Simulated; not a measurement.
# S6Ba2Ag2Er2, PBE: a self-consistent calculation at fixed positions

Program: an electronic-structure code (development build), plane waves with its own PAW datasets. The cell is disordered. It was generated, and needn't be a real material.

## Input

Lengths are in Å, energies in eV and positions fractional. Keys for the starting density, mixing and convergence are left out.

```yaml
crystal:
  lattice:
    - [6.007291, -0.007758, 0.458925]
    - [-0.424084, 7.803964, 0.398444]
    - [0.176248, -0.041135, 6.477855]
  atoms:
    - { symbol: S, position: [0.004768, 0.046071, 0.420822] }
    - { symbol: S, position: [0.047595, 0.438821, 0.840035] }
    - { symbol: S, position: [0.903208, 0.706528, 0.864056] }
    - { symbol: S, position: [0.614243, 0.139278, 0.769653] }
    - { symbol: S, position: [0.287258, 0.292754, 0.573625] }
    - { symbol: S, position: [0.894864, 0.310495, 0.556907] }
    - { symbol: Ba, position: [0.619391, 0.314367, 0.184143] }
    - { symbol: Ba, position: [0.080921, 0.063836, 0.943534] }
    - { symbol: Ag, position: [0.462617, 0.560446, 0.803403] }
    - { symbol: Ag, position: [0.762425, 0.75755, 0.501525] }
    - { symbol: Er, position: [0.128164, 0.554653, 0.248501] }
    - { symbol: Er, position: [0.544978, 0.86028, 0.103176] }
kpoints:
  mp_grid: { grid: [3, 3, 3], shift: [0.0, 0.0, 0.5] }
magnetization:
  spin_polarized: false
scf:
  occupations: { method: fermi_dirac }
  lower_state_search: "off"
hamiltonian:
  pseudopotentials: { kind: paw }
  xc: pbe
basis:
  ecutwfc: 420
```

## Result

- Free energy: -56667.9120 eV per cell, -4722.3260 eV per atom (its zero depends on the PAW datasets)
- Energy extrapolated to zero smearing: -56667.2886 eV per cell
- Valence electrons: 138
- k-points at the start of the run: 14
- Spin: not polarised

Electrons near each atom are the smooth valence density's integral over a sphere (radii in Å: S 1.32, Ba 1.40, Ag 1.40, Er 1.40). The spheres may overlap, only waves up to 11 Å⁻¹ are summed, and the values aren't ionic charges.

| Atom | Electrons |
|---|---|
| S 1 | 5.21 |
| S 2 | 5.40 |
| S 3 | 5.31 |
| S 4 | 5.28 |
| S 5 | 5.29 |
| S 6 | 5.38 |
| Ba 7 | 7.43 |
| Ba 8 | 7.44 |
| Ag 9 | 17.98 |
| Ag 10 | 18.00 |
| Er 11 | 19.98 |
| Er 12 | 19.99 |

Long-wave Fourier components of the smooth valence density, as the integral over the cell of the density times exp(-iG·r), in electrons:

| h k l | d, Å | Re | Im |
|---|---|---|---|
| 0 1 0 | 7.806 | -18.6 | 23.5 |
| 0 0 1 | 6.438 | 7.42 | -4.62 |
| 1 0 0 | 5.983 | -6.74 | 8.60 |
| 0 1 1 | 5.090 | 13.0 | -1.40 |
| 1 -1 0 | 4.883 | 8.52 | 28.4 |
| 0 1 -1 | 4.852 | -4.63 | 6.86 |
| 1 0 1 | 4.634 | -23.1 | -20.8 |
| 1 1 0 | 4.625 | -18.9 | 6.98 |
| 1 0 -1 | 4.168 | -13.6 | -1.73 |
| 1 -1 1 | 4.000 | -11.6 | 37.2 |
| 1 1 1 | 3.970 | 17.7 | 9.63 |
| 0 2 0 | 3.903 | 2.06 | -3.69 |
| 1 -1 -1 | 3.790 | -22.4 | -17.5 |
| 1 1 -1 | 3.574 | -1.32 | -25.4 |

This state isn't known to be the ground state. Spin polarisation was switched off, and a magnetic state may lie much lower.
